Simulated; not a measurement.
# Ag2Sb2Mg2, PBE0: a self-consistent calculation at fixed positions

Program: an electronic-structure code (development build), plane waves with its own PAW datasets. The cell is a crystal's, with a point defect. It was generated, and needn't be a real material.

## Input

Lengths are in Å, energies in eV and positions fractional. Keys for the starting density, mixing and convergence are left out.

```yaml
crystal:
  lattice:
    - [4.46996, 0.00756, -0.016322]
    - [0.00756, 4.492706, -0.020351]
    - [-0.025443, -0.031722, 6.994663]
  atoms:
    - { symbol: Ag, position: [0.242819, 0.280743, 0.748681] }
    - { symbol: Sb, position: [0.711901, 0.789937, 0.256617] }
    - { symbol: Ag, position: [0.761003, 0.227536, 0.030447] }
    - { symbol: Sb, position: [0.175534, 0.786005, 0.033606] }
    - { symbol: Mg, position: [0.246431, 0.297533, 0.387386] }
    - { symbol: Mg, position: [0.802416, 0.732515, 0.680319] }
kpoints:
  mp_grid: { grid: [2, 2, 2], shift: [0, 0, 0] }
magnetization:
  spin_polarized: false
scf:
  occupations: { method: methfessel_paxton, width: 0.0104 }
hamiltonian:
  pseudopotentials: { kind: paw }
  xc: pbe0
basis:
  ecutwfc: 420
```

## Result

The hybrid ran on the mesh above. Its free energy and density were then corrected to a 4×4×3 mesh, by adding the change that a PBE run showed between the two meshes.

- Free energy: -32009.4343 eV per cell, -5334.9057 eV per atom (its zero depends on the PAW datasets)
- Valence electrons: 88
- k-points at the start of the run: 8
- Spin: not polarised

Electrons near each atom are the smooth valence density's integral over a sphere (radii in Å: Ag 1.40, Sb 1.40, Mg 1.40). The spheres may overlap, only waves up to 11 Å⁻¹ are summed, and the values aren't ionic charges.

| Atom | Electrons |
|---|---|
| Ag 1 | 18.07 |
| Sb 2 | 13.33 |
| Ag 3 | 18.20 |
| Sb 4 | 13.25 |
| Mg 5 | 8.83 |
| Mg 6 | 8.74 |

Long-wave Fourier components of the smooth valence density, as the integral over the cell of the density times exp(-iG·r), in electrons:

| h k l | d, Å | Re | Im |
|---|---|---|---|
| 0 0 1 | 6.994 | 18.7 | 0.42 |
| 0 1 0 | 4.492 | 1.30 | -8.20 |
| 1 0 0 | 4.470 | 7.07 | 0.45 |
| 0 1 -1 | 3.796 | -5.87 | 3.58 |
| 1 0 -1 | 3.779 | -9.40 | 3.46 |
| 0 1 1 | 3.764 | 18.4 | -7.63 |
| 1 0 1 | 3.754 | 18.3 | 11.8 |
| 0 0 2 | 3.497 | -5.43 | -7.13 |
| 1 1 0 | 3.174 | -14.1 | 8.79 |
| 1 -1 0 | 3.163 | 14.3 | 3.48 |
| 1 1 -1 | 2.903 | 30.0 | 10.2 |
| 1 -1 1 | 2.884 | -21.7 | 5.96 |
| 1 -1 -1 | 2.881 | -30.8 | -12.8 |
| 1 1 1 | 2.878 | 27.2 | -8.64 |

This state isn't known to be the ground state.
